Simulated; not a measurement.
# Ni2TbP2, r2SCAN: a self-consistent calculation at fixed positions

Program: an electronic-structure code (development build), plane waves with its own PAW datasets. The cell is a slab in vacuum. It was generated, and needn't be a real material.

## Input

Lengths are in Å, energies in eV and positions fractional. Keys for the starting density, mixing and convergence are left out.

```yaml
crystal:
  lattice:
    - [5.469058, 0.0, 0.0]
    - [1.4335, 3.624781, 0.0]
    - [0.0, 0.0, 15.698733]
  atoms:
    - { symbol: Ni, position: [0.610093, 0.693869, 0.084842] }
    - { symbol: Ni, position: [0.764424, 0.117278, 0.194927] }
    - { symbol: Tb, position: [0.039338, 0.986715, 0.025462] }
    - { symbol: P, position: [0.406071, 0.31287, 0.110937] }
    - { symbol: P, position: [0.982194, 0.509424, 0.16624] }
kpoints:
  mp_grid: { grid: [4, 5, 1], shift: [0.5, 0.0, 0.0] }
magnetization:
  spin_polarized: false
scf:
  occupations: { method: fermi_dirac }
  lower_state_search: standard
hamiltonian:
  pseudopotentials: { kind: paw }
  xc: r2scan
basis:
  ecutwfc: 500
```

## Result

- Free energy: -23161.2368 eV per cell, -4632.2474 eV per atom (its zero depends on the PAW datasets)
- Energy extrapolated to zero smearing: -23161.1215 eV per cell
- Valence electrons: 65
- k-points at the start of the run: 10
- Spin: not polarised

Electrons near each atom are the smooth valence density's integral over a sphere (radii in Å: Ni 1.38, Tb 1.40, P 1.39). The spheres may overlap, only waves up to 11 Å⁻¹ are summed, and the values aren't ionic charges.

| Atom | Electrons |
|---|---|
| Ni 1 | 17.92 |
| Ni 2 | 17.71 |
| Tb 3 | 16.79 |
| P 4 | 4.82 |
| P 5 | 4.72 |

Long-wave Fourier components of the smooth valence density, as the integral over the cell of the density times exp(-iG·r), in electrons:

| h k l | d, Å | Re | Im |
|---|---|---|---|
| 0 0 1 | 15.699 | 45.8 | -36.1 |
| 0 0 2 | 7.849 | 10.1 | -39.6 |
| 0 0 3 | 5.233 | -5.92 | -18.6 |
| 1 0 0 | 5.086 | 4.36 | 21.1 |
| 1 0 1 | 4.838 | 22.3 | 10.8 |
| 1 0 -1 | 4.838 | -14.9 | 8.08 |
| 1 0 2 | 4.268 | 20.3 | -5.84 |
| 1 0 -2 | 4.268 | -11.8 | -15.7 |
| 0 0 4 | 3.925 | 1.90 | -4.99 |
| 1 1 0 | 3.655 | 15.9 | -3.91 |
| 1 0 3 | 3.647 | 8.33 | -7.68 |
| 1 0 -3 | 3.647 | 9.73 | -23.2 |
| 0 1 0 | 3.625 | 15.4 | 3.03 |
| 1 1 1 | 3.559 | 13.8 | -16.3 |

This state isn't known to be the ground state. Spin polarisation was switched off, and a magnetic state may lie much lower.
